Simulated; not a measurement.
# Zr2, PBEsol: a self-consistent calculation at fixed positions

Program: an electronic-structure code (development build), plane waves with its own PAW datasets. The cell is a known structure type with other elements put in, at an estimated volume. It was generated, and needn't be a real material.

## Input

Lengths are in Å, energies in eV and positions fractional. Keys for the starting density, mixing and convergence are left out.

```yaml
crystal:
  lattice:
    - [3.044526, 0.0, 0.0]
    - [-1.522263, 2.63664, 0.0]
    - [0.0, 0.0, 9.819201]
  atoms:
    - { symbol: Zr, position: [0.33333, 0.66667, 0.25] }
    - { symbol: Zr, position: [0.66666, 0.33333, 0.75] }
kpoints:
  mp_grid: { grid: [7, 7, 2], shift: [0.0, 0.0, 0.0] }
magnetization:
  spin_polarized: false
scf:
  occupations: { method: methfessel_paxton, width: 0.013 }
  lower_state_search: "off"
hamiltonian:
  pseudopotentials: { kind: paw }
  xc: pbesol
basis:
  ecutwfc: 420
```

## Result

- Free energy: -8253.9195 eV per cell, -4126.9598 eV per atom (its zero depends on the PAW datasets)
- Energy extrapolated to zero smearing: -8253.9194 eV per cell
- Valence electrons: 24
- k-points at the start of the run: 16
- Spin: not polarised

Electrons near each atom are the smooth valence density's integral over a sphere (radii in Å: Zr 1.40). The spheres may overlap, only waves up to 11 Å⁻¹ are summed, and the values aren't ionic charges.

| Atom | Electrons |
|---|---|
| Zr 1 | 10.02 |
| Zr 2 | 10.02 |

Long-wave Fourier components of the smooth valence density, as its integral over the cell times exp(-iG·r), in electrons:

| h k l | d, Å | Re | Im |
|---|---|---|---|
| 0 0 2 | 4.910 | -17.7 | 0.00 |
| 1 0 0 | 2.637 | -4.83 | 0.00 |
| 0 1 0 | 2.637 | -4.83 | 0.00 |
| 1 -1 0 | 2.637 | -4.83 | 0.00 |
| 1 0 1 | 2.546 | -8.06 | 0.00 |
| 1 0 -1 | 2.546 | 8.06 | 0.00 |
| 0 1 1 | 2.546 | 8.06 | 0.00 |
| 0 1 -1 | 2.546 | -8.06 | 0.00 |
| 1 -1 1 | 2.546 | 8.06 | 0.00 |
| 1 -1 -1 | 2.546 | -8.06 | 0.00 |
| 0 0 4 | 2.455 | 9.68 | 0.00 |
| 0 1 2 | 2.323 | 4.17 | 0.00 |
| 0 1 -2 | 2.323 | 4.17 | 0.00 |
| 1 0 2 | 2.323 | 4.17 | 0.00 |

This state isn't known to be the ground state.
